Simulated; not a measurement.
# PdF6Mg, r2SCAN: a self-consistent calculation at fixed positions

Program: an electronic-structure code (development build), plane waves with its own PAW datasets. The cell is a known structure type with other elements put in, at an estimated volume. It was generated, and needn't be a real material.

## Input

Lengths are in Å, energies in eV and positions fractional. Keys for the starting density, mixing and convergence are left out.

```yaml
crystal:
  lattice:
    - [5.102462, 0.0, 0.0]
    - [-2.551231, 4.418867, 0.0]
    - [0.0, -2.945908, 4.390864]
  atoms:
    - { symbol: Pd, position: [0.0, 0.0, 0.0] }
    - { symbol: F, position: [0.245, 0.9, 0.76] }
    - { symbol: F, position: [0.86, 0.105, 0.76] }
    - { symbol: F, position: [0.655, 0.515, 0.76] }
    - { symbol: F, position: [0.755, 0.1, 0.24] }
    - { symbol: F, position: [0.14, 0.895, 0.24] }
    - { symbol: F, position: [0.345, 0.485, 0.24] }
    - { symbol: Mg, position: [0.5, 0.0, 0.5] }
kpoints:
  mp_grid: { grid: [4, 5, 4], shift: [0.5, 0.5, 0.5] }
magnetization:
  spin_polarized: false
scf:
  occupations: { method: fermi_dirac }
  lower_state_search: "off"
hamiltonian:
  pseudopotentials: { kind: paw }
  xc: r2scan
basis:
  ecutwfc: 500
```

## Result

- Free energy: -13771.8631 eV per cell, -1721.4829 eV per atom (its zero depends on the PAW datasets)
- Energy extrapolated to zero smearing: -13771.8631 eV per cell
- Valence electrons: 70
- k-points at the start of the run: 40
- Spin: not polarised

Electrons near each atom are the smooth valence density's integral over a sphere (radii in Å: Pd 1.40, F 0.96, Mg 1.40). The spheres may overlap, only waves up to 11 Å⁻¹ are summed, and the values aren't ionic charges.

| Atom | Electrons |
|---|---|
| Pd 1 | 18.66 |
| F 2 | 6.79 |
| F 3 | 6.79 |
| F 4 | 6.79 |
| F 5 | 6.79 |
| F 6 | 6.79 |
| F 7 | 6.79 |
| Mg 8 | 9.93 |

Long-wave Fourier components of the smooth valence density, as its integral over the cell times exp(-iG·r), in electrons:

| h k l | d, Å | Re | Im |
|---|---|---|---|
| 0 0 1 | 4.391 | 8.33 | 0.00 |
| 1 0 0 | 4.189 | 7.10 | 0.00 |
| 1 -1 0 | 4.189 | 7.10 | 0.00 |
| 0 1 -1 | 4.189 | 7.10 | 0.00 |
| 1 0 -1 | 3.670 | 27.6 | 0.00 |
| 1 -1 1 | 3.670 | 27.6 | 0.00 |
| 0 1 0 | 3.670 | 27.6 | 0.00 |
| 0 1 -2 | 2.640 | 10.8 | 0.00 |
| 1 0 1 | 2.640 | 10.8 | 0.00 |
| 1 -1 -1 | 2.640 | 10.8 | 0.00 |
| 2 -1 0 | 2.551 | 3.39 | 0.00 |
| 1 1 -1 | 2.551 | 3.38 | 0.00 |
| 1 -2 1 | 2.551 | 3.38 | 0.00 |
| 1 0 -2 | 2.263 | 2.17 | 0.00 |

This state isn't known to be the ground state.
